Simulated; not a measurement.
# P2Cu2Th, a composed functional: a self-consistent calculation at fixed positions

Program: an electronic-structure code (development build), plane waves with its own PAW datasets. The cell is strained, with displaced atoms. It was generated, and needn't be a real material.

## Input

Lengths are in Å, energies in eV and positions fractional. Keys for the starting density, mixing and convergence are left out.

```yaml
crystal:
  lattice:
    - [2.051478, 3.573429, -0.007917]
    - [-2.081046, 3.5905, -0.003473]
    - [-0.007137, -0.010562, 6.605021]
  atoms:
    - { symbol: P, position: [0.392827, 0.256097, 0.262522] }
    - { symbol: P, position: [0.650533, 0.692059, 0.752634] }
    - { symbol: Cu, position: [0.37755, 0.408499, 0.636589] }
    - { symbol: Cu, position: [0.67175, 0.689333, 0.32967] }
    - { symbol: Th, position: [0.027173, 0.990934, 0.987182] }
kpoints:
  mp_grid: { grid: [5, 5, 3], shift: [0.5, 0.5, 0.0] }
magnetization:
  spin_polarized: false
scf:
  occupations: { method: gaussian, width: 0.0164 }
  lower_state_search: "off"
hamiltonian:
  pseudopotentials: { kind: paw }
  xc: { exchange: rpbe, correlation: lda }
basis:
  ecutwfc: 420
```

## Result

- Free energy: -28234.2393 eV per cell, -5646.8479 eV per atom (its zero depends on the PAW datasets)
- Energy extrapolated to zero smearing: -28234.2393 eV per cell
- Valence electrons: 60
- k-points at the start of the run: 38
- Spin: not polarised

Electrons near each atom are the smooth valence density's integral over a sphere (radii in Å: P 1.39, Cu 1.40, Th 1.40). The spheres may overlap, only waves up to 11 Å⁻¹ are summed, and the values aren't ionic charges.

| Atom | Electrons |
|---|---|
| P 1 | 4.93 |
| P 2 | 4.92 |
| Cu 3 | 18.60 |
| Cu 4 | 18.66 |
| Th 5 | 8.63 |

Long-wave Fourier components of the smooth valence density, as its integral over the cell times exp(-iG·r), in electrons:

| h k l | d, Å | Re | Im |
|---|---|---|---|
| 0 0 1 | 6.605 | -11.3 | -1.41 |
| 0 1 0 | 3.592 | -14.7 | 6.18 |
| 1 1 0 | 3.582 | -4.25 | 2.55 |
| 1 0 0 | 3.567 | -17.0 | 2.50 |
| 0 0 2 | 3.303 | -10.4 | -1.06 |
| 0 1 1 | 3.156 | 29.2 | -5.87 |
| 0 1 -1 | 3.155 | 0.80 | 4.07 |
| 1 1 -1 | 3.153 | 24.2 | -16.1 |
| 1 1 1 | 3.144 | -11.0 | 6.74 |
| 1 0 -1 | 3.143 | -1.98 | 1.12 |
| 1 0 1 | 3.134 | 30.9 | -1.28 |
| 1 1 -2 | 2.432 | -13.5 | 13.1 |
| 0 1 2 | 2.432 | -10.3 | 1.79 |
| 0 1 -2 | 2.431 | 24.2 | -12.5 |

This state isn't known to be the ground state.
